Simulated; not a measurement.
# HgN2Cl2In2Pr4, PBE: a self-consistent calculation at fixed positions

Program: an electronic-structure code (development build), plane waves with its own PAW datasets. The cell is a stack of two films. It was generated, and needn't be a real material.

## Input

Lengths are in Å, energies in eV and positions fractional. Keys for the starting density, mixing and convergence are left out.

```yaml
crystal:
  lattice:
    - [5.731411, 0.002021, -0.011782]
    - [-0.002496, -7.098556, -0.015827]
    - [-0.017448, 0.018979, 8.489653]
  atoms:
    - { symbol: Hg, position: [0.203604, 0.924807, 0.201326] }
    - { symbol: "N", position: [0.94167, 0.103181, 0.111853] }
    - { symbol: "N", position: [0.437146, 0.772177, 0.292258] }
    - { symbol: Cl, position: [0.449211, 0.258781, 0.311304] }
    - { symbol: Cl, position: [0.917567, 0.602429, 0.09716] }
    - { symbol: In, position: [0.041823, 0.856027, 0.728111] }
    - { symbol: In, position: [0.554545, 0.356226, 0.532359] }
    - { symbol: Pr, position: [0.042615, 0.358059, 0.722772] }
    - { symbol: Pr, position: [0.548886, 0.853296, 0.533815] }
    - { symbol: Pr, position: [0.555666, 0.607455, 0.901924] }
    - { symbol: Pr, position: [0.551918, 0.110421, 0.901255] }
kpoints:
  mp_grid: { grid: [3, 3, 2], shift: [0.5, 0.5, 0.0] }
magnetization:
  spin_polarized: false
scf:
  occupations: { method: fermi_dirac }
  lower_state_search: "off"
hamiltonian:
  pseudopotentials: { kind: paw }
  xc: pbe
basis:
  ecutwfc: 420
```

## Result

- Free energy: -55669.7136 eV per cell, -5060.8831 eV per atom (its zero depends on the PAW datasets)
- Energy extrapolated to zero smearing: -55668.7459 eV per cell
- Valence electrons: 122
- k-points at the start of the run: 10
- Spin: not polarised

Electrons near each atom are the smooth valence density's integral over a sphere (radii in Å: Hg 1.40, N 1.02, Cl 1.28, In 1.40, Pr 1.40). The spheres may overlap, only waves up to 11 Å⁻¹ are summed, and the values aren't ionic charges.

| Atom | Electrons |
|---|---|
| Hg 1 | 18.93 |
| N 2 | 4.40 |
| N 3 | 4.78 |
| Cl 4 | 6.40 |
| Cl 5 | 6.18 |
| In 6 | 11.41 |
| In 7 | 11.77 |
| Pr 8 | 10.38 |
| Pr 9 | 10.47 |
| Pr 10 | 10.41 |
| Pr 11 | 10.36 |

Long-wave Fourier components of the smooth valence density, as its integral over the cell times exp(-iG·r), in electrons:

| h k l | d, Å | Re | Im |
|---|---|---|---|
| 0 0 1 | 8.489 | 3.08 | 5.92 |
| 0 1 0 | 7.098 | 14.9 | 7.77 |
| 1 0 0 | 5.731 | -13.7 | -7.69 |
| 0 1 -1 | 5.458 | -1.46 | 18.7 |
| 0 1 1 | 5.434 | 10.3 | -9.25 |
| 1 0 -1 | 4.759 | 28.1 | -3.89 |
| 1 0 1 | 4.741 | -2.51 | 2.85 |
| 1 -1 0 | 4.461 | -2.02 | -20.7 |
| 1 1 0 | 4.458 | 12.3 | -10.0 |
| 0 0 2 | 4.245 | -13.6 | -9.49 |
| 1 1 -1 | 3.957 | 12.3 | 3.17 |
| 1 -1 -1 | 3.950 | 11.8 | -6.78 |
| 1 -1 1 | 3.948 | -13.7 | 0.05 |
| 1 1 1 | 3.937 | -10.8 | -12.8 |

This state isn't known to be the ground state.
